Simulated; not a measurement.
# Ni6Tl2B4, r2SCAN: a self-consistent calculation at fixed positions

Program: an electronic-structure code (development build), plane waves with its own PAW datasets. The cell is a known structure type with other elements put in, at an estimated volume. It was generated, and needn't be a real material.

## Input

Lengths are in Å, energies in eV and positions fractional. Keys for the starting density, mixing and convergence are left out.

```yaml
crystal:
  lattice:
    - [0.0, 3.113672, 0.0]
    - [5.119348, -1.556836, 0.0]
    - [1.748042, 0.0, -8.913159]
  atoms:
    - { symbol: Ni, position: [0.21879, 0.43758, 0.74873] }
    - { symbol: Ni, position: [0.78121, 0.56242, 0.25127] }
    - { symbol: Ni, position: [0.4968, 0.9936, 0.71032] }
    - { symbol: Ni, position: [0.5032, 0.0064, 0.28968] }
    - { symbol: Ni, position: [0.63894, 0.27788, 0.99695] }
    - { symbol: Ni, position: [0.36106, 0.72212, 0.00305] }
    - { symbol: Tl, position: [0.13845, 0.2769, 0.47466] }
    - { symbol: Tl, position: [0.86155, 0.7231, 0.52534] }
    - { symbol: B, position: [0.155, 0.31, 0.1849] }
    - { symbol: B, position: [0.845, 0.69, 0.8151] }
    - { symbol: B, position: [0.0145, 0.029, 0.8881] }
    - { symbol: B, position: [0.9855, 0.971, 0.1119] }
kpoints:
  mp_grid: { grid: [6, 4, 2], shift: [0.0, 0.0, 0.0] }
magnetization:
  spin_polarized: false
scf:
  occupations: { method: gaussian, width: 0.0295 }
  lower_state_search: "off"
hamiltonian:
  pseudopotentials: { kind: paw }
  xc: r2scan
basis:
  ecutwfc: 500
```

## Result

- Free energy: -58612.4919 eV per cell, -4884.3743 eV per atom (its zero depends on the PAW datasets)
- Energy extrapolated to zero smearing: -58612.4913 eV per cell
- Valence electrons: 146
- k-points at the start of the run: 28
- Spin: not polarised

Electrons near each atom are the smooth valence density's integral over a sphere (radii in Å: Ni 1.38, Tl 1.40, B 1.15). The spheres may overlap, only waves up to 11 Å⁻¹ are summed, and the values aren't ionic charges.

| Atom | Electrons |
|---|---|
| Ni 1 | 17.75 |
| Ni 2 | 17.75 |
| Ni 3 | 17.70 |
| Ni 4 | 17.70 |
| Ni 5 | 17.67 |
| Ni 6 | 17.67 |
| Tl 7 | 11.55 |
| Tl 8 | 11.55 |
| B 9 | 2.74 |
| B 10 | 2.74 |
| B 11 | 2.78 |
| B 12 | 2.78 |

Long-wave Fourier components of the smooth valence density, as its integral over the cell times exp(-iG·r), in electrons:

| h k l | d, Å | Re | Im |
|---|---|---|---|
| 0 0 1 | 8.913 | 8.65 | 0.00 |
| 0 1 0 | 5.024 | -3.90 | 0.00 |
| 0 1 1 | 4.788 | -2.00 | 0.00 |
| 0 0 2 | 4.457 | -11.8 | 0.00 |
| 0 1 -1 | 4.055 | -12.9 | 0.00 |
| 0 1 2 | 3.707 | -0.05 | 0.00 |
| 0 1 -2 | 3.055 | -9.01 | 0.00 |
| 1 0 0 | 2.974 | -26.4 | 0.00 |
| 1 -1 0 | 2.974 | -26.4 | 0.00 |
| 0 0 3 | 2.971 | 30.2 | 0.00 |
| 1 0 1 | 2.871 | 6.44 | 0.00 |
| 1 -1 -1 | 2.871 | 6.44 | 0.00 |
| 0 1 3 | 2.805 | 1.86 | 0.00 |
| 1 0 -1 | 2.774 | -38.9 | 0.00 |

This state isn't known to be the ground state.
